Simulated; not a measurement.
# YZn3B, a composed functional: a self-consistent calculation at fixed positions

Program: an electronic-structure code (development build), plane waves with its own PAW datasets. The cell is a known structure type with other elements put in, then strained and with its atoms displaced. It was generated, and needn't be a real material.

## Input

Lengths are in Å, energies in eV and positions fractional. Keys for the starting density, mixing and convergence are left out.

```yaml
crystal:
  lattice:
    - [4.315743, -0.183932, 0.088952]
    - [-0.183932, 4.452044, 0.048653]
    - [0.088952, 0.048653, 4.164891]
  atoms:
    - { symbol: "Y", position: [0.998056, 0.001258, 0.025005] }
    - { symbol: Zn, position: [0.003533, 0.503664, 0.494213] }
    - { symbol: Zn, position: [0.511618, 0.991822, 0.503965] }
    - { symbol: Zn, position: [0.509273, 0.483054, 0.011081] }
    - { symbol: B, position: [0.495894, 0.50487, 0.487332] }
kpoints:
  mp_grid: { grid: [3, 3, 3], shift: [0, 0, 0] }
magnetization:
  spin_polarized: false
scf:
  occupations: { method: fermi_dirac }
hamiltonian:
  pseudopotentials: { kind: paw }
  xc:
    exchange: hjs_pbesol
    correlation: pbesol
    exx: { coeff: 0.174, omega: 0.225 }
basis:
  ecutwfc: 420
```

## Result

The hybrid ran on the mesh above. Its free energy and density were then corrected to a 4×4×4 mesh, by adding the change that a PBEsol run showed between the two meshes.

- Free energy: -13824.9336 eV per cell, -2764.9867 eV per atom (its zero depends on the PAW datasets)
- Valence electrons: 50
- k-points at the start of the run: 14
- Spin: not polarised

Electrons near each atom are the smooth valence density's integral over a sphere (radii in Å: Y 1.40, Zn 1.40, B 1.15). The spheres may overlap, only waves up to 11 Å⁻¹ are summed, and the values aren't ionic charges.

| Atom | Electrons |
|---|---|
| Y 1 | 8.92 |
| Zn 2 | 11.52 |
| Zn 3 | 11.49 |
| Zn 4 | 11.60 |
| B 5 | 2.79 |

Long-wave Fourier components of the smooth valence density, as its integral over the cell times exp(-iG·r), in electrons:

| h k l | d, Å | Re | Im |
|---|---|---|---|
| 0 1 0 | 4.439 | -4.56 | -0.32 |
| 1 0 0 | 4.301 | -4.60 | 1.12 |
| 0 0 1 | 4.161 | -4.84 | -2.08 |
| 1 -1 0 | 3.228 | -1.68 | -0.14 |
| 0 1 1 | 3.075 | -1.89 | -1.24 |
| 1 0 1 | 3.058 | -1.89 | -0.47 |
| 0 1 -1 | 2.998 | -1.87 | -2.03 |
| 1 1 0 | 2.966 | -1.92 | 0.99 |
| 1 0 -1 | 2.928 | -2.12 | 0.76 |
| 1 -1 1 | 2.568 | 25.9 | -3.38 |
| 1 -1 -1 | 2.533 | 25.8 | -1.01 |
| 1 1 1 | 2.471 | 25.4 | -1.25 |
| 1 1 -1 | 2.364 | 24.5 | 0.95 |
| 0 2 0 | 2.220 | 24.7 | 1.76 |

This state isn't known to be the ground state.
